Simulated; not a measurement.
# Si6K, PBEsol: a self-consistent calculation at fixed positions

Program: an electronic-structure code (development build), plane waves with its own PAW datasets. The cell is a known structure type with other elements put in, at an estimated volume. It was generated, and needn't be a real material.

## Input

Lengths are in Å, energies in eV and positions fractional. Keys for the starting density, mixing and convergence are left out.

```yaml
crystal:
  lattice:
    - [5.114121, 0.0, 0.0]
    - [0.0, 5.114121, 0.0]
    - [0.0, 0.0, 5.114121]
  atoms:
    - { symbol: Si, position: [0.197, 0.5, 0.5] }
    - { symbol: Si, position: [0.5, 0.197, 0.5] }
    - { symbol: Si, position: [0.803, 0.5, 0.5] }
    - { symbol: Si, position: [0.5, 0.803, 0.5] }
    - { symbol: Si, position: [0.5, 0.5, 0.197] }
    - { symbol: Si, position: [0.5, 0.5, 0.803] }
    - { symbol: K, position: [0.0, 0.0, 0.0] }
kpoints:
  mp_grid: { grid: [4, 4, 4], shift: [0.5, 0.5, 0.5] }
magnetization:
  spin_polarized: false
scf:
  occupations: { method: fermi_dirac }
  lower_state_search: "off"
hamiltonian:
  pseudopotentials: { kind: paw }
  xc: pbesol
basis:
  ecutwfc: 420
```

## Result

- Free energy: -5235.7905 eV per cell, -747.9701 eV per atom (its zero depends on the PAW datasets)
- Energy extrapolated to zero smearing: -5235.7017 eV per cell
- Valence electrons: 33
- k-points at the start of the run: 4
- Spin: not polarised

Electrons near each atom are the smooth valence density's integral over a sphere (radii in Å: Si 1.40, K 1.40). The spheres may overlap, only waves up to 11 Å⁻¹ are summed, and the values aren't ionic charges.

| Atom | Electrons |
|---|---|
| Si 1 | 4.45 |
| Si 2 | 4.45 |
| Si 3 | 4.45 |
| Si 4 | 4.45 |
| Si 5 | 4.45 |
| Si 6 | 4.45 |
| K 7 | 7.83 |

Long-wave Fourier components of the smooth valence density, as its integral over the cell times exp(-iG·r), in electrons:

| h k l | d, Å | Re | Im |
|---|---|---|---|
| 0 0 1 | 5.114 | -1.72 | 0.00 |
| 0 1 0 | 5.114 | -1.72 | 0.00 |
| 1 0 0 | 5.114 | -1.72 | 0.00 |
| 0 1 1 | 3.616 | 6.99 | 0.00 |
| 0 1 -1 | 3.616 | 6.99 | 0.00 |
| 1 0 1 | 3.616 | 6.99 | 0.00 |
| 1 0 -1 | 3.616 | 6.99 | 0.00 |
| 1 1 0 | 3.616 | 6.99 | 0.00 |
| 1 -1 0 | 3.616 | 6.99 | 0.00 |
| 1 1 1 | 2.953 | 6.88 | 0.00 |
| 1 1 -1 | 2.953 | 6.88 | 0.00 |
| 1 -1 1 | 2.953 | 6.88 | 0.00 |
| 1 -1 -1 | 2.953 | 6.88 | 0.00 |
| 0 0 2 | 2.557 | 6.01 | 0.00 |

This state isn't known to be the ground state.
